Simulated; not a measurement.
# Tb3Mn3SiGa2, r2SCAN: a self-consistent calculation at fixed positions

Program: an electronic-structure code (development build), plane waves with its own PAW datasets. The cell matches entry 1532926 of the Crystallography Open Database, at 0.971 times its volume per atom.

## Input

Lengths are in Å, energies in eV and positions fractional. Keys for the starting density, mixing and convergence are left out.

```yaml
crystal:
  lattice:
    - [6.9225674, 0.0, 0.0]
    - [-3.4612837, 5.99512163, 0.0]
    - [0.0, 0.0, 4.23276868]
  atoms:
    - { symbol: Tb, position: [0.564, 0.0, 0.5] }
    - { symbol: Tb, position: [0.436, 0.436, 0.5] }
    - { symbol: Tb, position: [0.0, 0.564, 0.5] }
    - { symbol: Mn, position: [0.244, 0.0, 0.0] }
    - { symbol: Mn, position: [0.756, 0.756, 0.0] }
    - { symbol: Mn, position: [0.0, 0.244, 0.0] }
    - { symbol: Si, position: [0.0, 0.0, 0.5] }
    - { symbol: Ga, position: [0.3333, 0.6667, 0.0] }
    - { symbol: Ga, position: [0.6667, 0.3333, 0.0] }
kpoints:
  mp_grid: { grid: [3, 3, 4], shift: [0.0, 0.0, 0.5] }
magnetization:
  spin_polarized: false
scf:
  occupations: { method: fermi_dirac }
  lower_state_search: standard
hamiltonian:
  pseudopotentials: { kind: paw }
  xc: r2scan
basis:
  ecutwfc: 500
```

## Result

- Free energy: -49783.3617 eV per cell, -5531.4846 eV per atom (its zero depends on the PAW datasets)
- Energy extrapolated to zero smearing: -49783.0188 eV per cell
- Valence electrons: 132
- k-points at the start of the run: 18 (the crystal's symmetry wasn't imposed)
- Spin: not polarised

Electrons near each atom are the smooth valence density's integral over a sphere (radii in Å: Tb 1.40, Mn 1.40, Si 1.40, Ga 1.40). The spheres may overlap, only waves up to 11 Å⁻¹ are summed, and the values aren't ionic charges.

| Atom | Electrons |
|---|---|
| Tb 1 | 16.83 |
| Tb 2 | 16.83 |
| Tb 3 | 16.83 |
| Mn 4 | 14.29 |
| Mn 5 | 14.29 |
| Mn 6 | 14.29 |
| Si 7 | 3.21 |
| Ga 8 | 12.28 |
| Ga 9 | 12.28 |

Long-wave Fourier components of the smooth valence density, as its integral over the cell times exp(-iG·r), in electrons:

| h k l | d, Å | Re | Im |
|---|---|---|---|
| 0 1 0 | 5.995 | -7.95 | 0.00 |
| 1 0 0 | 5.995 | -7.95 | 0.00 |
| 1 -1 0 | 5.995 | -7.97 | 0.00 |
| 0 0 1 | 4.233 | 13.3 | 0.00 |
| 1 1 0 | 3.461 | -3.96 | -2.47 |
| 1 -2 0 | 3.461 | -3.96 | -2.47 |
| 2 -1 0 | 3.461 | -3.96 | 2.47 |
| 0 1 1 | 3.458 | 11.5 | 0.00 |
| 0 1 -1 | 3.458 | 11.5 | 0.00 |
| 1 0 1 | 3.458 | 11.5 | 0.00 |
| 1 0 -1 | 3.458 | 11.5 | 0.00 |
| 1 -1 1 | 3.458 | 11.5 | 0.00 |
| 1 -1 -1 | 3.458 | 11.5 | 0.00 |
| 0 2 0 | 2.998 | 9.20 | 0.00 |

This state isn't known to be the ground state.
